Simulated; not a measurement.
# Mn2V2O8, r2SCAN: a self-consistent calculation at fixed positions

Program: an electronic-structure code (development build), plane waves with its own PAW datasets. The cell is a known structure type with other elements put in, at an estimated volume. It was generated, and needn't be a real material.

## Input

Lengths are in Å, energies in eV and positions fractional. Keys for the starting density, mixing and convergence are left out.

```yaml
crystal:
  lattice:
    - [4.81564374, 0.0, 0.0]
    - [0.0, 5.74317852, 0.0]
    - [-0.09906496, 0.0, 4.97816957]
  atoms:
    - { symbol: Mn, position: [0.5, 0.6856, 0.25] }
    - { symbol: Mn, position: [0.5, 0.3144, 0.75] }
    - { symbol: V, position: [0.0, 0.18, 0.25] }
    - { symbol: V, position: [0.0, 0.82, 0.75] }
    - { symbol: O, position: [0.211, 0.102, 0.943] }
    - { symbol: O, position: [0.789, 0.102, 0.557] }
    - { symbol: O, position: [0.789, 0.898, 0.057] }
    - { symbol: O, position: [0.211, 0.898, 0.443] }
    - { symbol: O, position: [0.25, 0.374, 0.393] }
    - { symbol: O, position: [0.75, 0.374, 0.107] }
    - { symbol: O, position: [0.75, 0.626, 0.607] }
    - { symbol: O, position: [0.25, 0.626, 0.893] }
kpoints:
  mp_grid: { grid: [4, 3, 4], shift: [0.5, 0.0, 0.0] }
magnetization:
  spin_polarized: false
scf:
  occupations: { method: fermi_dirac }
  lower_state_search: "off"
hamiltonian:
  pseudopotentials: { kind: paw }
  xc: r2scan
basis:
  ecutwfc: 500
```

## Result

- Free energy: -18189.4448 eV per cell, -1515.7871 eV per atom (its zero depends on the PAW datasets)
- Energy extrapolated to zero smearing: -18189.1841 eV per cell
- Valence electrons: 104
- k-points at the start of the run: 16
- Spin: not polarised

Electrons near each atom are the smooth valence density's integral over a sphere (radii in Å: Mn 1.40, V 1.40, O 0.95). The spheres may overlap, only waves up to 11 Å⁻¹ are summed, and the values aren't ionic charges.

| Atom | Electrons |
|---|---|
| Mn 1 | 14.06 |
| Mn 2 | 14.06 |
| V 3 | 13.51 |
| V 4 | 13.51 |
| O 5 | 5.64 |
| O 6 | 5.64 |
| O 7 | 5.64 |
| O 8 | 5.64 |
| O 9 | 5.64 |
| O 10 | 5.64 |
| O 11 | 5.64 |
| O 12 | 5.64 |

Long-wave Fourier components of the smooth valence density, as the integral over the cell of the density times exp(-iG·r), in electrons:

| h k l | d, Å | Re | Im |
|---|---|---|---|
| 0 1 0 | 5.743 | 1.29 | 0.00 |
| 1 0 0 | 4.815 | 0.97 | 0.00 |
| 0 1 1 | 3.762 | -0.45 | 0.00 |
| 0 1 -1 | 3.762 | 0.45 | 0.00 |
| 1 1 0 | 3.690 | 20.5 | 0.00 |
| 1 -1 0 | 3.690 | 20.5 | 0.00 |
| 1 1 -1 | 2.986 | 32.5 | 0.00 |
| 1 -1 -1 | 2.986 | -32.5 | 0.00 |
| 1 1 1 | 2.943 | -31.8 | 0.00 |
| 1 -1 1 | 2.943 | 31.8 | 0.00 |
| 0 2 0 | 2.872 | -19.2 | 0.00 |
| 0 0 2 | 2.489 | -17.0 | 0.00 |
| 0 2 1 | 2.487 | -9.14 | 0.00 |
| 0 2 -1 | 2.487 | 9.14 | 0.00 |

This state isn't known to be the ground state. Spin polarisation was switched off, and a magnetic state may lie much lower.
